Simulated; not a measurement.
# La4Sb4Au4, PBE with spin-orbit coupling: a self-consistent calculation at fixed positions

Program: an electronic-structure code (development build), plane waves with its own PAW datasets. The cell matches entry 4123309 of the Crystallography Open Database, at 1.006 times its volume per atom.

## Input

Lengths are in Å, energies in eV and positions fractional. Keys for the starting density, mixing and convergence are left out.

```yaml
crystal:
  lattice:
    - [2.324048, 4.025374, 0.0]
    - [-2.324058, 4.025374, 0.0]
    - [0.0, 0.0, 16.866685]
  atoms:
    - { symbol: La, position: [0.0, 0.0, 0.0] }
    - { symbol: La, position: [0.0, 0.0, 0.5] }
    - { symbol: Sb, position: [0.33333, 0.33334, 0.1128] }
    - { symbol: Sb, position: [0.66667, 0.66666, 0.6128] }
    - { symbol: Sb, position: [0.33333, 0.33334, 0.3872] }
    - { symbol: Sb, position: [0.66667, 0.66666, 0.8872] }
    - { symbol: Au, position: [0.33333, 0.33334, 0.65742] }
    - { symbol: Au, position: [0.66667, 0.66666, 0.15742] }
    - { symbol: Au, position: [0.33333, 0.33334, 0.84258] }
    - { symbol: Au, position: [0.66667, 0.66666, 0.34258] }
    - { symbol: La, position: [0.0, 0.0, 0.25] }
    - { symbol: La, position: [0.0, 0.0, 0.75] }
kpoints:
  mp_grid: { grid: [5, 5, 1], shift: [0.0, 0.0, 0.5] }
magnetization:
  noncollinear: true
  spin_orbit: true
scf:
  occupations: { method: cold, width: 0.0176 }
hamiltonian:
  pseudopotentials: { kind: paw_fr }
  xc: pbe
basis:
  ecutwfc: 420
```

## Result

- Free energy: -103728.2743 eV per cell, -8644.0229 eV per atom (its zero depends on the PAW datasets)
- Energy extrapolated to zero smearing: -103728.2743 eV per cell
- Valence electrons: 180
- k-points at the start of the run: 5
- Spin: spinor wavefunctions, with every site's spin moment under 0.01 μB

Electrons near each atom are the smooth valence density's integral over a sphere (radii in Å: La 1.40, Sb 1.40, Au 1.40). The spheres may overlap, only waves up to 11 Å⁻¹ are summed, and the values aren't ionic charges.

| Atom | Electrons |
|---|---|
| La 1 | 8.17 |
| La 2 | 8.17 |
| Sb 3 | 13.23 |
| Sb 4 | 13.23 |
| Sb 5 | 13.23 |
| Sb 6 | 13.23 |
| Au 7 | 17.93 |
| Au 8 | 17.93 |
| Au 9 | 17.93 |
| Au 10 | 17.93 |
| La 11 | 8.23 |
| La 12 | 8.23 |

Long-wave Fourier components of the smooth valence density, as its integral over the cell times exp(-iG·r), in electrons:

| h k l | d, Å | Re | Im |
|---|---|---|---|
| 0 0 2 | 8.433 | -19.8 | 0.00 |
| 0 0 4 | 4.217 | -57.6 | 0.00 |
| 0 1 0 | 4.025 | -26.9 | 0.00 |
| 1 0 0 | 4.025 | -26.9 | 0.00 |
| 1 1 0 | 4.025 | -26.9 | 0.00 |
| 0 1 1 | 3.915 | 16.8 | 0.00 |
| 0 1 -1 | 3.915 | -16.8 | 0.00 |
| 1 1 1 | 3.915 | -16.8 | 0.00 |
| 1 1 -1 | 3.915 | 16.8 | 0.00 |
| 1 0 1 | 3.915 | 16.8 | 0.00 |
| 1 0 -1 | 3.915 | -16.8 | 0.00 |
| 0 1 2 | 3.633 | 7.46 | 0.00 |
| 0 1 -2 | 3.633 | 7.46 | 0.00 |
| 1 1 2 | 3.633 | 7.46 | 0.00 |

This state isn't known to be the ground state.
